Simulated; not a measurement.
# V4O10, r2SCAN: a self-consistent calculation at fixed positions

Program: an electronic-structure code (development build), plane waves with its own PAW datasets. The cell is strained, with displaced atoms. It was generated, and needn't be a real material.

## Input

Lengths are in Å, energies in eV and positions fractional. Keys for the starting density, mixing and convergence are left out.

```yaml
crystal:
  lattice:
    - [11.32415426, -0.01357301, -0.00808755]
    - [-0.00419865, 3.50903652, 0.00159077]
    - [-0.00307066, 0.00195249, 4.30122906]
  atoms:
    - { symbol: V, position: [0.60169611, 0.24496414, 0.1072681] }
    - { symbol: V, position: [0.89846457, 0.24384816, 0.10761608] }
    - { symbol: V, position: [0.10439674, 0.75675739, 0.89446738] }
    - { symbol: V, position: [0.40034439, 0.74644794, 0.89461899] }
    - { symbol: O, position: [0.42954278, 0.24249542, 0.9950067] }
    - { symbol: O, position: [0.07179019, 0.24310324, 0.00534955] }
    - { symbol: O, position: [0.92789518, 0.75771498, 0.00327757] }
    - { symbol: O, position: [0.571706, 0.75257958, 0.00058438] }
    - { symbol: O, position: [0.60449988, 0.24729842, 0.47947121] }
    - { symbol: O, position: [0.89370765, 0.2530716, 0.46869781] }
    - { symbol: O, position: [0.10794466, 0.75140236, 0.52633034] }
    - { symbol: O, position: [0.39465693, 0.75100077, 0.53266212] }
    - { symbol: O, position: [0.74945543, 0.25143819, 2.583e-05] }
    - { symbol: O, position: [0.2520754, 0.74649926, 0.00042945] }
kpoints:
  mp_grid: { grid: [2, 5, 4], shift: [0.5, 0.0, 0.5] }
magnetization:
  spin_polarized: false
scf:
  occupations: { method: fermi_dirac, width: 0.0113 }
  lower_state_search: "off"
hamiltonian:
  pseudopotentials: { kind: paw }
  xc: r2scan
basis:
  ecutwfc: 500
```

## Result

- Free energy: -17362.3479 eV per cell, -1240.1677 eV per atom (its zero depends on the PAW datasets)
- Energy extrapolated to zero smearing: -17362.3479 eV per cell
- Valence electrons: 112
- k-points at the start of the run: 20
- Spin: not polarised

Electrons near each atom are the smooth valence density's integral over a sphere (radii in Å: V 1.40, O 0.95). The spheres may overlap, only waves up to 11 Å⁻¹ are summed, and the values aren't ionic charges.

| Atom | Electrons |
|---|---|
| V 1 | 14.54 |
| V 2 | 14.74 |
| V 3 | 14.54 |
| V 4 | 14.79 |
| O 5 | 5.84 |
| O 6 | 5.82 |
| O 7 | 5.83 |
| O 8 | 5.84 |
| O 9 | 5.70 |
| O 10 | 5.77 |
| O 11 | 5.72 |
| O 12 | 5.76 |
| O 13 | 5.81 |
| O 14 | 5.82 |

Long-wave Fourier components of the smooth valence density, as its integral over the cell times exp(-iG·r), in electrons:

| h k l | d, Å | Re | Im |
|---|---|---|---|
| 1 0 0 | 11.324 | -0.44 | -0.06 |
| 2 0 0 | 5.662 | 20.5 | -0.14 |
| 0 0 1 | 4.301 | 41.8 | -0.12 |
| 1 0 -1 | 4.023 | -16.6 | 0.90 |
| 1 0 1 | 4.019 | 16.3 | -0.96 |
| 3 0 0 | 3.775 | -1.04 | 0.20 |
| 0 1 0 | 3.509 | 1.50 | 0.00 |
| 2 0 -1 | 3.427 | 5.80 | 0.19 |
| 2 0 1 | 3.423 | 5.93 | -0.09 |
| 1 -1 0 | 3.354 | -33.2 | 0.42 |
| 1 1 0 | 3.349 | 34.2 | 0.00 |
| 2 -1 0 | 2.986 | 0.83 | -0.21 |
| 2 1 0 | 2.979 | 0.78 | -0.78 |
| 3 0 -1 | 2.839 | -21.4 | 0.16 |

This state isn't known to be the ground state.
